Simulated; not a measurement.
# Ti2O2, PBE: a self-consistent calculation at fixed positions

Program: an electronic-structure code (development build), plane waves with its own PAW datasets. The cell is a known structure type with other elements put in, at an estimated volume. It was generated, and needn't be a real material.

## Input

Lengths are in Å, energies in eV and positions fractional. Keys for the starting density, mixing and convergence are left out.

```yaml
crystal:
  lattice:
    - [4.58862125, 2.29431062, 2.29431062]
    - [2.29431062, 4.58862125, 2.29431062]
    - [2.29431062, 2.29431062, 4.58862125]
  symmetry: { detect: false, time_reversal: true }
  atoms:
    - { symbol: Ti, position: [0.0, 0.0, 0.0], spin: 2.0 }
    - { symbol: Ti, position: [0.5, 0.5, 0.5], spin: 2.0 }
    - { symbol: O, position: [0.25, 0.25, 0.25] }
    - { symbol: O, position: [0.75, 0.75, 0.75] }
kpoints:
  mp_grid: { grid: [6, 6, 6], shift: [0.5, 0.5, 0.5] }
magnetization:
  spin_polarized: true
scf:
  occupations: { method: fermi_dirac, width: 0.0545 }
hamiltonian:
  pseudopotentials: { kind: paw }
  xc: pbe
basis:
  ecutwfc: 420
```

## Result

- Free energy: -6137.4318 eV per cell, -1534.3579 eV per atom (its zero depends on the PAW datasets)
- Energy extrapolated to zero smearing: -6137.4173 eV per cell
- Valence electrons: 36
- k-points at the start of the run: 108
- Spin: collinear
- Total spin moment of the cell: about 0.0 μB

Electrons near each atom are the smooth valence density's integral over a sphere (radii in Å: Ti 1.40, O 0.95). The spheres may overlap, only waves up to 11 Å⁻¹ are summed, and the values aren't ionic charges. The spin moments are the program's own, from other spheres that don't overlap.

| Atom | Electrons | Spin moment, μB |
|---|---|---|
| Ti 1 | 10.83 | 0.85 |
| Ti 2 | 10.83 | -0.85 |
| O 3 | 5.64 | 0.00 |
| O 4 | 5.64 | 0.00 |

Long-wave Fourier components of the smooth valence density, as its integral over the cell times exp(-iG·r), in electrons:

| h k l | d, Å | Re | Im |
|---|---|---|---|
| 0 1 1 | 2.649 | 5.05 | 0.00 |
| 1 0 1 | 2.649 | 5.05 | 0.00 |
| 1 1 0 | 2.649 | 5.05 | 0.00 |
| 2 2 2 | 2.649 | 5.06 | 0.00 |
| 1 1 2 | 2.294 | 18.5 | 0.00 |
| 1 2 1 | 2.294 | 18.5 | 0.00 |
| 2 1 1 | 2.294 | 18.5 | 0.00 |
| 0 1 -1 | 1.622 | 11.3 | 0.00 |
| 1 0 -1 | 1.622 | 11.3 | 0.00 |
| 1 -1 0 | 1.622 | 11.3 | 0.00 |
| 2 3 3 | 1.622 | 11.3 | 0.00 |
| 3 2 3 | 1.622 | 11.3 | 0.00 |
| 3 3 2 | 1.622 | 11.3 | 0.00 |
| 0 0 2 | 1.383 | 2.10 | 0.00 |

This state isn't known to be the ground state.
